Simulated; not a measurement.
# Ag3Sm3, PBE +U: a self-consistent calculation at fixed positions

Program: an electronic-structure code (development build), plane waves with its own PAW datasets. The cell is a slab in vacuum. It was generated, and needn't be a real material.

## Input

Lengths are in Å, energies in eV and positions fractional. Keys for the starting density, mixing and convergence are left out.

```yaml
crystal:
  lattice:
    - [3.629269, 0.0, 0.0]
    - [0.029021, -3.633472, 0.0]
    - [0.0, 0.0, 22.17448]
  atoms:
    - { symbol: Ag, position: [0.022299, 0.989243, 0.128664] }
    - { symbol: Ag, position: [0.962978, 0.09243, 0.290668] }
    - { symbol: Ag, position: [0.054907, 0.204857, 0.457465] }
    - { symbol: Sm, position: [0.531287, 0.464914, 0.052849], spin: 5.0 }
    - { symbol: Sm, position: [0.481827, 0.577913, 0.203439], spin: 5.0 }
    - { symbol: Sm, position: [0.474673, 0.53181, 0.361871], spin: 5.0 }
kpoints:
  mp_grid: { grid: [5, 5, 1], shift: [0.0, 0.5, 0.0] }
magnetization:
  spin_polarized: true
scf:
  occupations: { method: fermi_dirac }
hamiltonian:
  pseudopotentials: { kind: paw }
  xc: pbe
  hubbard:
    projectors: all-electron-ortho-atomic
    sites: [{ species: Sm, l: f, u_eff: 5.6 }]
basis:
  ecutwfc: 420
```

## Result

- Free energy: -47502.8068 eV per cell, -7917.1345 eV per atom (its zero depends on the PAW datasets)
- Energy extrapolated to zero smearing: -47502.7515 eV per cell
- Valence electrons: 105
- k-points at the start of the run: 13
- Spin: collinear
- Total spin moment of the cell: about 19.0 μB

Electrons near each atom are the smooth valence density's integral over a sphere (radii in Å: Ag 1.40, Sm 1.40). The spheres may overlap, only waves up to 11 Å⁻¹ are summed, and the values aren't ionic charges. The spin moments are the program's own, from other spheres that don't overlap.

| Atom | Electrons | Spin moment, μB |
|---|---|---|
| Ag 1 | 18.24 | 0.03 |
| Ag 2 | 18.19 | 0.03 |
| Ag 3 | 17.94 | 0.00 |
| Sm 4 | 13.89 | 5.96 |
| Sm 5 | 13.95 | 5.82 |
| Sm 6 | 13.93 | 5.85 |

Long-wave Fourier components of the smooth valence density, as its integral over the cell times exp(-iG·r), in electrons:

| h k l | d, Å | Re | Im |
|---|---|---|---|
| 0 0 1 | 22.174 | -0.69 | -69.1 |
| 0 0 2 | 11.087 | -4.28 | -2.81 |
| 0 0 3 | 7.391 | -4.46 | -21.7 |
| 0 0 4 | 5.544 | -4.12 | -2.97 |
| 0 0 5 | 4.435 | -13.4 | -9.56 |
| 0 0 6 | 3.696 | 3.41 | 14.0 |
| 0 1 0 | 3.634 | 0.85 | -15.8 |
| 1 0 0 | 3.629 | 10.9 | -4.33 |
| 0 1 1 | 3.586 | -7.56 | 10.6 |
| 0 1 -1 | 3.586 | 2.46 | 16.8 |
| 1 0 1 | 3.582 | -13.7 | -1.26 |
| 1 0 -1 | 3.582 | -11.2 | 11.3 |
| 0 1 2 | 3.453 | 4.73 | -15.7 |
| 0 1 -2 | 3.453 | -16.8 | -5.81 |

This state isn't known to be the ground state. An open f shell has many self-consistent states, and a run often ends in a higher one.
